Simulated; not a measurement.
# Pb8Pd4, a composed functional: a self-consistent calculation at fixed positions

Program: an electronic-structure code (development build), plane waves with its own PAW datasets. The cell is strained, with displaced atoms. It was generated, and needn't be a real material.

## Input

Lengths are in Å, energies in eV and positions fractional. Keys for the starting density, mixing and convergence are left out.

```yaml
crystal:
  lattice:
    - [-6.973723, 0.053955, 6.058422]
    - [3.415116, -3.499212, 2.913291]
    - [3.37293, 3.468796, 2.927112]
  atoms:
    - { symbol: Pb, position: [0.404219, 0.940679, 0.240693] }
    - { symbol: Pb, position: [0.932235, 0.444106, 0.735043] }
    - { symbol: Pb, position: [0.327252, 0.506796, 0.835026] }
    - { symbol: Pb, position: [0.824925, 0.009963, 0.320757] }
    - { symbol: Pb, position: [0.098036, 0.585573, 0.277324] }
    - { symbol: Pb, position: [0.579185, 0.090559, 0.751185] }
    - { symbol: Pb, position: [0.168502, 0.997382, 0.685599] }
    - { symbol: Pb, position: [0.640453, 0.467336, 0.182318] }
    - { symbol: Pd, position: [0.125935, 0.116691, 0.114635] }
    - { symbol: Pd, position: [0.622886, 0.658235, 0.604643] }
    - { symbol: Pd, position: [0.376229, 0.346709, 0.376326] }
    - { symbol: Pd, position: [0.880004, 0.862541, 0.895171] }
kpoints:
  mp_grid: { grid: [2, 4, 4], shift: [0.0, 0.5, 0.5] }
magnetization:
  spin_polarized: false
scf:
  occupations: { method: gaussian, width: 0.0811 }
  lower_state_search: "off"
hamiltonian:
  pseudopotentials: { kind: paw }
  xc: { exchange: { rpw86: 0.75, slater: 0.25 }, correlation: lyp }
basis:
  ecutwfc: 420
```

## Result

- Free energy: -122664.6723 eV per cell, -10222.0560 eV per atom (its zero depends on the PAW datasets)
- Energy extrapolated to zero smearing: -122664.6569 eV per cell
- Valence electrons: 184
- k-points at the start of the run: 16
- Spin: not polarised

Electrons near each atom are the smooth valence density's integral over a sphere (radii in Å: Pb 1.40, Pd 1.40). The spheres may overlap, only waves up to 11 Å⁻¹ are summed, and the values aren't ionic charges.

| Atom | Electrons |
|---|---|
| Pb 1 | 12.12 |
| Pb 2 | 12.03 |
| Pb 3 | 12.06 |
| Pb 4 | 12.04 |
| Pb 5 | 12.07 |
| Pb 6 | 12.04 |
| Pb 7 | 12.08 |
| Pb 8 | 12.07 |
| Pd 9 | 17.32 |
| Pd 10 | 17.24 |
| Pd 11 | 17.38 |
| Pd 12 | 17.23 |

Long-wave Fourier components of the smooth valence density, as the integral over the cell of the density times exp(-iG·r), in electrons:

| h k l | d, Å | Re | Im |
|---|---|---|---|
| 1 0 0 | 9.140 | -1.68 | -4.98 |
| 0 1 0 | 5.490 | 4.29 | -0.69 |
| 0 0 1 | 5.464 | -0.52 | -2.41 |
| 1 -1 0 | 4.925 | 36.4 | -4.57 |
| 1 0 -1 | 4.865 | 36.6 | -5.69 |
| 2 0 0 | 4.570 | 1.67 | -3.10 |
| 1 0 1 | 4.532 | 4.30 | 1.26 |
| 1 1 0 | 4.515 | -4.00 | 5.13 |
| 0 1 1 | 4.430 | -1.08 | -2.16 |
| 1 -1 -1 | 4.234 | 6.30 | -0.10 |
| 1 1 1 | 3.778 | 7.77 | -3.71 |
| 2 -1 0 | 3.695 | -5.18 | 2.28 |
| 2 0 -1 | 3.653 | -0.50 | -0.14 |
| 0 1 -1 | 3.484 | 25.8 | 0.97 |

This state isn't known to be the ground state.
